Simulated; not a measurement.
# Ir2Cr4O8, PBE +U: a self-consistent calculation at fixed positions

Program: an electronic-structure code (development build), plane waves with its own PAW datasets. The cell is a known structure type with other elements put in, at an estimated volume. It was generated, and needn't be a real material.

## Input

Lengths are in Å, energies in eV and positions fractional. Keys for the starting density, mixing and convergence are left out.

```yaml
crystal:
  lattice:
    - [0.0, 4.08227445, 4.08227445]
    - [4.08227445, 0.0, 4.08227445]
    - [4.08227445, 4.08227445, 0.0]
  atoms:
    - { symbol: Ir, position: [0.125, 0.125, 0.125] }
    - { symbol: Ir, position: [0.875, 0.875, 0.875] }
    - { symbol: Cr, position: [0.5, 0.5, 0.5] }
    - { symbol: Cr, position: [0.0, 0.5, 0.5] }
    - { symbol: Cr, position: [0.5, 0.5, 0.0] }
    - { symbol: Cr, position: [0.5, 0.0, 0.5] }
    - { symbol: O, position: [0.2613, 0.2613, 0.2613] }
    - { symbol: O, position: [0.2839, 0.7387, 0.7387] }
    - { symbol: O, position: [0.2613, 0.2613, 0.7161] }
    - { symbol: O, position: [0.7387, 0.2839, 0.7387] }
    - { symbol: O, position: [0.7161, 0.2613, 0.2613] }
    - { symbol: O, position: [0.7387, 0.7387, 0.7387] }
    - { symbol: O, position: [0.2613, 0.7161, 0.2613] }
    - { symbol: O, position: [0.7387, 0.7387, 0.2839] }
kpoints:
  mp_grid: { grid: [4, 4, 4], shift: [0.0, 0.0, 0.0] }
magnetization:
  spin_polarized: true
scf:
  occupations: { method: fermi_dirac }
hamiltonian:
  pseudopotentials: { kind: paw }
  xc: pbe
  hubbard:
    projectors: all-electron-ortho-atomic
    sites: [{ species: Cr, l: d, u_eff: 4.16 }]
total_charge: 1
basis:
  ecutwfc: 420
```

## Result

- Free energy: -41920.5230 eV per cell, -2994.3231 eV per atom (its zero depends on the PAW datasets)
- Energy extrapolated to zero smearing: -41920.4114 eV per cell
- Valence electrons: 137
- k-points at the start of the run: 8
- Spin: collinear
- Total spin moment of the cell: about 9.5 μB

Electrons near each atom are the smooth valence density's integral over a sphere (radii in Å: Ir 1.40, Cr 1.40, O 0.95). The spheres may overlap, only waves up to 11 Å⁻¹ are summed, and the values aren't ionic charges. The spin moments are the program's own, from other spheres that don't overlap.

| Atom | Electrons | Spin moment, μB |
|---|---|---|
| Ir 1 | 16.43 | -0.42 |
| Ir 2 | 16.43 | -0.42 |
| Cr 3 | 14.40 | 2.41 |
| Cr 4 | 14.40 | 2.41 |
| Cr 5 | 14.40 | 2.41 |
| Cr 6 | 14.40 | 2.41 |
| O 7 | 5.86 | -0.10 |
| O 8 | 5.86 | -0.10 |
| O 9 | 5.86 | -0.10 |
| O 10 | 5.86 | -0.10 |
| O 11 | 5.86 | -0.10 |
| O 12 | 5.86 | -0.10 |
| O 13 | 5.86 | -0.10 |
| O 14 | 5.86 | -0.10 |

Long-wave Fourier components of the smooth valence density, as its integral over the cell times exp(-iG·r), in electrons:

| h k l | d, Å | Re | Im |
|---|---|---|---|
| 0 0 1 | 4.714 | -8.72 | 0.00 |
| 0 1 0 | 4.714 | -8.72 | 0.00 |
| 1 0 0 | 4.714 | -8.72 | 0.00 |
| 1 1 1 | 4.714 | 8.72 | 0.00 |
| 0 1 -1 | 2.887 | 19.6 | 0.00 |
| 1 0 -1 | 2.887 | 19.6 | 0.00 |
| 1 1 2 | 2.887 | -19.6 | 0.00 |
| 1 2 1 | 2.887 | -19.6 | 0.00 |
| 1 -1 0 | 2.887 | 19.6 | 0.00 |
| 2 1 1 | 2.887 | -19.6 | 0.00 |
| 0 1 2 | 2.462 | -26.2 | 0.00 |
| 0 2 1 | 2.462 | -26.2 | 0.00 |
| 1 0 2 | 2.462 | -26.2 | 0.00 |
| 1 -1 1 | 2.462 | 26.2 | 0.00 |

This state isn't known to be the ground state.
